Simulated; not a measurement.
# SiF4, PBE: a self-consistent calculation at fixed positions

Program: an electronic-structure code (development build), plane waves with its own PAW datasets. The cell matches entry 1010134 of the Crystallography Open Database, at 1.045 times its volume per atom.

## Input

Lengths are in Å, energies in eV and positions fractional. Keys for the starting density, mixing and convergence are left out.

```yaml
crystal:
  lattice:
    - [-2.74529, 2.74529, 2.74529]
    - [2.74529, -2.74529, 2.74529]
    - [2.74529, 2.74529, -2.74529]
  atoms:
    - { symbol: Si, position: [0.0, 0.0, 0.0] }
    - { symbol: F, position: [0.344, 0.344, 0.344] }
    - { symbol: F, position: [0.656, 0.0, 0.0] }
    - { symbol: F, position: [0.0, 0.0, 0.656] }
    - { symbol: F, position: [0.0, 0.656, 0.0] }
kpoints:
  mp_grid: { grid: [5, 5, 5], shift: [0.0, 0.0, 0.0] }
magnetization:
  spin_polarized: false
scf:
  occupations: { method: fermi_dirac }
  lower_state_search: "off"
hamiltonian:
  pseudopotentials: { kind: paw }
  xc: pbe
basis:
  ecutwfc: 420
```

## Result

- Free energy: -3873.6622 eV per cell, -774.7324 eV per atom (its zero depends on the PAW datasets)
- Energy extrapolated to zero smearing: -3873.6622 eV per cell
- Valence electrons: 32
- k-points at the start of the run: 10
- Spin: not polarised

Electrons near each atom are the smooth valence density's integral over a sphere (radii in Å: Si 1.40, F 0.96). The spheres may overlap, only waves up to 11 Å⁻¹ are summed, and the values aren't ionic charges.

| Atom | Electrons |
|---|---|
| Si 1 | 7.03 |
| F 2 | 6.76 |
| F 3 | 6.76 |
| F 4 | 6.76 |
| F 5 | 6.76 |

Long-wave Fourier components of the smooth valence density, as its integral over the cell times exp(-iG·r), in electrons:

| h k l | d, Å | Re | Im |
|---|---|---|---|
| 0 0 1 | 3.882 | 6.81 | 0.00 |
| 0 1 0 | 3.882 | 6.81 | 0.00 |
| 0 1 -1 | 3.882 | 6.81 | 0.00 |
| 1 0 0 | 3.882 | 6.81 | 0.00 |
| 1 0 -1 | 3.882 | 6.81 | 0.00 |
| 1 -1 0 | 3.882 | 6.81 | 0.00 |
| 1 1 -1 | 2.745 | -10.8 | 0.00 |
| 1 -1 1 | 2.745 | -10.8 | 0.00 |
| 1 -1 -1 | 2.745 | -10.8 | 0.00 |
| 0 1 1 | 2.241 | -1.94 | 11.6 |
| 0 1 -2 | 2.241 | -1.94 | 11.6 |
| 0 2 -1 | 2.241 | -1.94 | -11.6 |
| 1 0 1 | 2.241 | -1.94 | 11.6 |
| 1 0 -2 | 2.241 | -1.94 | 11.6 |

This state isn't known to be the ground state.
